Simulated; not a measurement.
# MgSe, a composed functional: a self-consistent calculation at fixed positions

Program: an electronic-structure code (development build), plane waves with its own PAW datasets. The cell is a known structure type with other elements put in, at an estimated volume. It was generated, and needn't be a real material.

## Input

Lengths are in Å, energies in eV and positions fractional. Keys for the starting density, mixing and convergence are left out.

```yaml
crystal:
  lattice:
    - [0.0, 2.714173, 2.714173]
    - [2.714173, 0.0, 2.714173]
    - [2.714173, 2.714173, 0.0]
  atoms:
    - { symbol: Mg, position: [0.0, 0.0, 0.0] }
    - { symbol: Se, position: [0.5, 0.5, 0.5] }
kpoints:
  mp_grid: { grid: [4, 4, 4], shift: [0, 0, 0] }
magnetization:
  spin_polarized: false
scf:
  occupations: { method: methfessel_paxton, width: 0.0144 }
hamiltonian:
  pseudopotentials: { kind: paw }
  xc: { exchange: pbesol, correlation: pbesol, exx: { coeff: 0.21 } }
basis:
  ecutwfc: 420
```

## Result

The hybrid ran on the mesh above. Its free energy and density were then corrected to a 6×6×6 mesh, by adding the change that a PBEsol run showed between the two meshes.

- Free energy: -7354.1872 eV per cell, -3677.0936 eV per atom (its zero depends on the PAW datasets)
- Valence electrons: 26
- k-points at the start of the run: 8
- Spin: not polarised

Electrons near each atom are the smooth valence density's integral over a sphere (radii in Å: Mg 1.40, Se 1.40). The spheres may overlap, only waves up to 11 Å⁻¹ are summed, and the values aren't ionic charges.

| Atom | Electrons |
|---|---|
| Mg 1 | 8.94 |
| Se 2 | 15.22 |

Long-wave Fourier components of the smooth valence density, as its integral over the cell times exp(-iG·r), in electrons:

| h k l | d, Å | Re | Im |
|---|---|---|---|
| 0 0 1 | 3.134 | -4.10 | 0.00 |
| 0 1 0 | 3.134 | -4.10 | 0.00 |
| 1 0 0 | 3.134 | -4.10 | 0.00 |
| 1 1 1 | 3.134 | -4.10 | 0.00 |
| 0 1 1 | 2.714 | 16.9 | 0.00 |
| 1 0 1 | 2.714 | 16.9 | 0.00 |
| 1 1 0 | 2.714 | 16.9 | 0.00 |
| 0 1 -1 | 1.919 | 13.0 | 0.00 |
| 1 0 -1 | 1.919 | 13.0 | 0.00 |
| 1 1 2 | 1.919 | 13.0 | 0.00 |
| 1 2 1 | 1.919 | 13.0 | 0.00 |
| 1 -1 0 | 1.919 | 13.0 | 0.00 |
| 2 1 1 | 1.919 | 13.0 | 0.00 |
| 0 1 2 | 1.637 | -1.21 | 0.00 |

This state isn't known to be the ground state.
